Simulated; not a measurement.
# Mo2Pb4, r2SCAN: a self-consistent calculation at fixed positions

Program: an electronic-structure code (development build), plane waves with its own PAW datasets. The cell is a known structure type with other elements put in, then strained and with its atoms displaced. It was generated, and needn't be a real material.

## Input

Lengths are in Å, energies in eV and positions fractional. Keys for the starting density, mixing and convergence are left out.

```yaml
crystal:
  lattice:
    - [-3.211704, 3.182478, 2.751347]
    - [3.199162, -3.212448, 2.771719]
    - [3.233347, 3.23409, -2.786382]
  atoms:
    - { symbol: Mo, position: [0.21538, 0.206175, 0.961642] }
    - { symbol: Mo, position: [0.75729, 0.774072, 0.012966] }
    - { symbol: Pb, position: [0.631062, 0.148495, 0.782191] }
    - { symbol: Pb, position: [0.18313, 0.346925, 0.527953] }
    - { symbol: Pb, position: [0.327108, 0.799689, 0.184426] }
    - { symbol: Pb, position: [0.805616, 0.668635, 0.486069] }
kpoints:
  mp_grid: { grid: [4, 4, 4], shift: [0.0, 0.5, 0.0] }
magnetization:
  spin_polarized: false
scf:
  occupations: { method: fermi_dirac }
  lower_state_search: "off"
hamiltonian:
  pseudopotentials: { kind: paw }
  xc: r2scan
basis:
  ecutwfc: 500
```

## Result

- Free energy: -57613.2981 eV per cell, -9602.2164 eV per atom (its zero depends on the PAW datasets)
- Energy extrapolated to zero smearing: -57613.2407 eV per cell
- Valence electrons: 84
- k-points at the start of the run: 32
- Spin: not polarised

Electrons near each atom are the smooth valence density's integral over a sphere (radii in Å: Mo 1.40, Pb 1.40). The spheres may overlap, only waves up to 11 Å⁻¹ are summed, and the values aren't ionic charges.

| Atom | Electrons |
|---|---|
| Mo 1 | 13.05 |
| Mo 2 | 13.00 |
| Pb 3 | 12.41 |
| Pb 4 | 12.42 |
| Pb 5 | 12.42 |
| Pb 6 | 12.43 |

Long-wave Fourier components of the smooth valence density, as its integral over the cell times exp(-iG·r), in electrons:

| h k l | d, Å | Re | Im |
|---|---|---|---|
| 0 0 1 | 4.558 | 6.71 | 3.24 |
| 1 -1 0 | 4.527 | 12.8 | 2.17 |
| 0 1 -1 | 4.208 | -4.74 | -0.88 |
| 1 0 -1 | 4.199 | 1.61 | -0.46 |
| 0 1 0 | 4.181 | 2.78 | 2.23 |
| 1 0 0 | 4.163 | -1.20 | -1.00 |
| 1 -1 -1 | 3.216 | 1.71 | -0.96 |
| 1 -1 1 | 3.208 | 2.85 | 1.13 |
| 1 1 -1 | 2.761 | 13.1 | 2.01 |
| 1 0 -2 | 2.565 | 16.8 | 0.18 |
| 0 1 -2 | 2.565 | -16.1 | 0.52 |
| 1 -2 1 | 2.550 | 23.7 | 0.28 |
| 0 1 1 | 2.546 | 24.2 | 3.19 |
| 1 -2 0 | 2.546 | -12.6 | -1.01 |

This state isn't known to be the ground state.
